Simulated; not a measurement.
# Ho2Tl2, PBE: a self-consistent calculation at fixed positions

Program: an electronic-structure code (development build), plane waves with its own PAW datasets. The cell matches entry 1523870 of the Crystallography Open Database, at 0.986 times its volume per atom.

## Input

Lengths are in Å, energies in eV and positions fractional. Keys for the starting density, mixing and convergence are left out.

```yaml
crystal:
  lattice:
    - [3.71718204, 0.0, 3.71718204]
    - [0.0, 3.71718204, 0.0]
    - [3.71718204, 0.0, -3.71718204]
  atoms:
    - { symbol: Ho, position: [0.0, 0.0, 0.0], spin: 4.0 }
    - { symbol: Ho, position: [0.5, 0.0, 0.5], spin: -4.0 }
    - { symbol: Tl, position: [0.0, 0.5, 0.5], spin: 0.0 }
    - { symbol: Tl, position: [0.5, 0.5, 0.0], spin: 0.0 }
kpoints:
  mp_grid: { grid: [4, 5, 4], shift: [0.5, 0.5, 0.5] }
magnetization:
  spin_polarized: true
scf:
  occupations: { method: fermi_dirac, width: 0.0144 }
hamiltonian:
  pseudopotentials: { kind: paw }
  xc: pbe
basis:
  ecutwfc: 420
```

## Result

- Free energy: -45528.4512 eV per cell, -11382.1128 eV per atom (its zero depends on the PAW datasets)
- Energy extrapolated to zero smearing: -45528.4446 eV per cell
- Valence electrons: 68
- k-points at the start of the run: 40 (the crystal's symmetry wasn't imposed)
- Spin: collinear
- Total spin moment of the cell: about 0.0 μB

Electrons near each atom are the smooth valence density's integral over a sphere (radii in Å: Ho 1.40, Tl 1.40). The spheres may overlap, only waves up to 11 Å⁻¹ are summed, and the values aren't ionic charges. The spin moments are the program's own, from other spheres that don't overlap.

| Atom | Electrons | Spin moment, μB |
|---|---|---|
| Ho 1 | 18.92 | 3.42 |
| Ho 2 | 18.92 | -3.42 |
| Tl 3 | 11.47 | 0.00 |
| Tl 4 | 11.47 | 0.00 |

Long-wave Fourier components of the smooth valence density, as its integral over the cell times exp(-iG·r), in electrons:

| h k l | d, Å | Re | Im |
|---|---|---|---|
| 1 0 -1 | 3.717 | 13.8 | 0.00 |
| 0 1 0 | 3.717 | 13.7 | 0.00 |
| 1 0 1 | 3.717 | 13.8 | 0.00 |
| 0 0 2 | 2.628 | 36.3 | 0.00 |
| 1 1 -1 | 2.628 | 36.3 | 0.00 |
| 1 -1 -1 | 2.628 | 36.3 | 0.00 |
| 2 0 0 | 2.628 | 36.3 | 0.00 |
| 1 1 1 | 2.628 | 36.3 | 0.00 |
| 1 -1 1 | 2.628 | 36.3 | 0.00 |
| 0 1 2 | 2.146 | 12.1 | 0.00 |
| 0 1 -2 | 2.146 | 12.1 | 0.00 |
| 2 1 0 | 2.146 | 12.1 | 0.00 |
| 2 -1 0 | 2.146 | 12.1 | 0.00 |
| 2 0 -2 | 1.859 | 23.6 | 0.00 |

This state isn't known to be the ground state. An open f shell has many self-consistent states, and a run often ends in a higher one.
